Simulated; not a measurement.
# SeCu, r2SCAN +U: a self-consistent calculation at fixed positions

Program: an electronic-structure code (development build), plane waves with its own PAW datasets. The system is an isolated atom, molecule or cluster in a periodic box.

## Input

Lengths are in Å, energies in eV and positions fractional. Keys for the starting density, mixing and convergence are left out.

```yaml
crystal:
  lattice:
    - [11.323769, 0.0, 0.0]
    - [0.0, 10.901169, 0.0]
    - [0.0, 0.0, 14.837157]
  atoms:
    - { symbol: Se, position: [0.657437, 0.12824, 0.60518] }
    - { symbol: Cu, position: [0.61917, 0.167527, 0.8061] }
kpoints:
  mp_grid: { grid: [1, 1, 1], shift: [0.0, 0.0, 0.0] }
magnetization:
  spin_polarized: false
scf:
  occupations: { method: fermi_dirac }
  lower_state_search: "off"
hamiltonian:
  pseudopotentials: { kind: paw }
  xc: r2scan
  hubbard:
    projectors: all-electron-ortho-atomic
    sites: [{ species: Cu, l: d, u_eff: 5.08 }]
basis:
  ecutwfc: 500
```

## Result

- Free energy: -12103.7831 eV per cell, -6051.8916 eV per atom (its zero depends on the PAW datasets)
- Energy extrapolated to zero smearing: -12103.6706 eV per cell
- Valence electrons: 35
- k-points at the start of the run: 1
- Spin: not polarised

Electrons near each atom are the smooth valence density's integral over a sphere (radii in Å: Se 1.40, Cu 1.40). The spheres may overlap, only waves up to 11 Å⁻¹ are summed, and the values aren't ionic charges.

| Atom | Electrons |
|---|---|
| Se 1 | 14.56 |
| Cu 2 | 17.84 |

Eigenvalues of the Hubbard occupation matrices (for one spin):

- Cu 2 3d: 1.00 1.00 1.00 1.00 1.00

Long-wave Fourier components of the smooth valence density, as its integral over the cell times exp(-iG·r), in electrons:

| h k l | d, Å | Re | Im |
|---|---|---|---|
| 0 0 1 | 14.837 | -6.26 | 27.2 |
| 1 0 0 | 11.324 | -22.1 | 25.6 |
| 0 1 0 | 10.901 | 19.9 | -27.2 |
| 1 0 1 | 9.002 | -17.4 | -23.6 |
| 1 0 -1 | 9.002 | 21.7 | 11.8 |
| 0 1 1 | 8.785 | 16.3 | 18.3 |
| 0 1 -1 | 8.785 | -26.9 | -11.6 |
| 1 1 0 | 7.853 | 7.46 | 32.2 |
| 1 -1 0 | 7.853 | -32.0 | -2.60 |
| 0 0 2 | 7.419 | -10.1 | -3.11 |
| 1 1 1 | 6.941 | -26.3 | 0.35 |
| 1 1 -1 | 6.941 | 23.9 | -11.3 |
| 1 -1 1 | 6.941 | 9.00 | -28.8 |
| 1 -1 -1 | 6.941 | 2.40 | 21.0 |

This state isn't known to be the ground state.
